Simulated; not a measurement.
# Tm2Ru4Ge4, PBE: a self-consistent calculation at fixed positions

Program: an electronic-structure code (development build), plane waves with its own PAW datasets. The cell is a slab in vacuum. It was generated, and needn't be a real material.

## Input

Lengths are in Å, energies in eV and positions fractional. Keys for the starting density, mixing and convergence are left out.

```yaml
crystal:
  lattice:
    - [5.637518, 0.0, 0.0]
    - [1.41971, -4.000665, 0.0]
    - [0.0, 0.0, 20.226524]
  atoms:
    - { symbol: Tm, position: [0.116319, 0.915638, 0.106333] }
    - { symbol: Tm, position: [0.469755, 0.675256, 0.296606] }
    - { symbol: Ru, position: [0.569289, 0.266494, 0.033693] }
    - { symbol: Ru, position: [0.906135, 0.011656, 0.239007] }
    - { symbol: Ru, position: [0.771393, 0.55709, 0.153658] }
    - { symbol: Ru, position: [0.972579, 0.496655, 0.342284] }
    - { symbol: Ge, position: [0.476536, 0.240616, 0.17623] }
    - { symbol: Ge, position: [0.826668, 0.004734, 0.376889] }
    - { symbol: Ge, position: [0.795792, 0.60229, 0.024915] }
    - { symbol: Ge, position: [0.094012, 0.398683, 0.221593] }
kpoints:
  mp_grid: { grid: [4, 5, 1], shift: [0.0, 0.5, 0.0] }
magnetization:
  spin_polarized: false
scf:
  occupations: { method: fermi_dirac }
  lower_state_search: "off"
hamiltonian:
  pseudopotentials: { kind: paw }
  xc: pbe
basis:
  ecutwfc: 420
```

## Result

- Free energy: -66514.8308 eV per cell, -6651.4831 eV per atom (its zero depends on the PAW datasets)
- Energy extrapolated to zero smearing: -66514.3407 eV per cell
- Valence electrons: 166
- k-points at the start of the run: 11
- Spin: not polarised

Electrons near each atom are the smooth valence density's integral over a sphere (radii in Å: Tm 1.40, Ru 1.40, Ge 1.40). The spheres may overlap, only waves up to 11 Å⁻¹ are summed, and the values aren't ionic charges.

| Atom | Electrons |
|---|---|
| Tm 1 | 20.88 |
| Tm 2 | 20.83 |
| Ru 3 | 14.98 |
| Ru 4 | 15.32 |
| Ru 5 | 15.35 |
| Ru 6 | 15.31 |
| Ge 7 | 13.23 |
| Ge 8 | 13.17 |
| Ge 9 | 13.12 |
| Ge 10 | 14.00 |

Long-wave Fourier components of the smooth valence density, as its integral over the cell times exp(-iG·r), in electrons:

| h k l | d, Å | Re | Im |
|---|---|---|---|
| 0 0 1 | 20.227 | 40.6 | -119 |
| 0 0 2 | 10.113 | -33.5 | -24.1 |
| 0 0 3 | 6.742 | 17.0 | -7.79 |
| 1 0 0 | 5.313 | 16.7 | 25.9 |
| 1 0 1 | 5.139 | 6.54 | -10.4 |
| 1 0 -1 | 5.139 | -15.2 | 20.2 |
| 0 0 4 | 5.057 | -3.84 | -21.2 |
| 1 0 2 | 4.703 | -14.8 | 10.1 |
| 1 0 -2 | 4.703 | 1.03 | 11.2 |
| 1 0 3 | 4.173 | 1.09 | 8.01 |
| 1 0 -3 | 4.173 | -16.5 | 26.0 |
| 0 0 5 | 4.045 | 5.49 | 3.52 |
| 0 1 0 | 4.001 | -11.3 | 5.21 |
| 0 1 1 | 3.925 | 1.82 | 1.72 |

This state isn't known to be the ground state.
